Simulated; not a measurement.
# Ho2Tl2, PBE: a self-consistent calculation at fixed positions

Program: an electronic-structure code (development build), plane waves with its own PAW datasets. The cell is disordered. It was generated, and needn't be a real material.

## Input

Lengths are in Å, energies in eV and positions fractional. Keys for the starting density, mixing and convergence are left out.

```yaml
crystal:
  lattice:
    - [5.569797, -0.827306, -2.097087]
    - [-0.49675, 4.894745, 0.989687]
    - [0.718704, -0.219104, 3.808234]
  atoms:
    - { symbol: Ho, position: [0.377748, 0.574941, 0.980913] }
    - { symbol: Ho, position: [0.068746, 0.941732, 0.078305] }
    - { symbol: Tl, position: [0.71457, 0.883772, 0.495661] }
    - { symbol: Tl, position: [0.455019, 0.170377, 0.615952] }
kpoints:
  mp_grid: { grid: [3, 4, 5], shift: [0.5, 0.5, 0.5] }
magnetization:
  spin_polarized: false
scf:
  occupations: { method: fermi_dirac }
  lower_state_search: "off"
hamiltonian:
  pseudopotentials: { kind: paw }
  xc: pbe
basis:
  ecutwfc: 420
```

## Result

- Free energy: -45519.9226 eV per cell, -11379.9807 eV per atom (its zero depends on the PAW datasets)
- Energy extrapolated to zero smearing: -45519.2829 eV per cell
- Valence electrons: 68
- k-points at the start of the run: 30
- Spin: not polarised

Electrons near each atom are the smooth valence density's integral over a sphere (radii in Å: Ho 1.40, Tl 1.40). The spheres may overlap, only waves up to 11 Å⁻¹ are summed, and the values aren't ionic charges.

| Atom | Electrons |
|---|---|
| Ho 1 | 19.18 |
| Ho 2 | 19.15 |
| Tl 3 | 11.66 |
| Tl 4 | 11.64 |

Long-wave Fourier components of the smooth valence density, as its integral over the cell times exp(-iG·r), in electrons:

| h k l | d, Å | Re | Im |
|---|---|---|---|
| 1 0 0 | 5.689 | -9.24 | -12.7 |
| 0 1 0 | 4.781 | 12.9 | 11.8 |
| 1 -1 0 | 4.304 | 19.5 | 2.82 |
| 0 0 1 | 3.818 | 14.2 | 0.00 |
| 1 0 -1 | 3.389 | 8.43 | -8.98 |
| 1 1 0 | 3.239 | 16.6 | 12.7 |
| 1 -1 -1 | 3.134 | 12.2 | 8.42 |
| 0 1 1 | 3.102 | -2.74 | 5.10 |
| 1 0 1 | 2.990 | 7.39 | -30.9 |
| 0 1 -1 | 2.878 | -13.4 | 15.3 |
| 2 0 0 | 2.845 | 8.53 | 4.03 |
| 2 -1 0 | 2.817 | 3.24 | -15.9 |
| 1 -1 1 | 2.642 | 8.08 | -1.59 |
| 1 1 -1 | 2.501 | 32.3 | 3.44 |

This state isn't known to be the ground state.
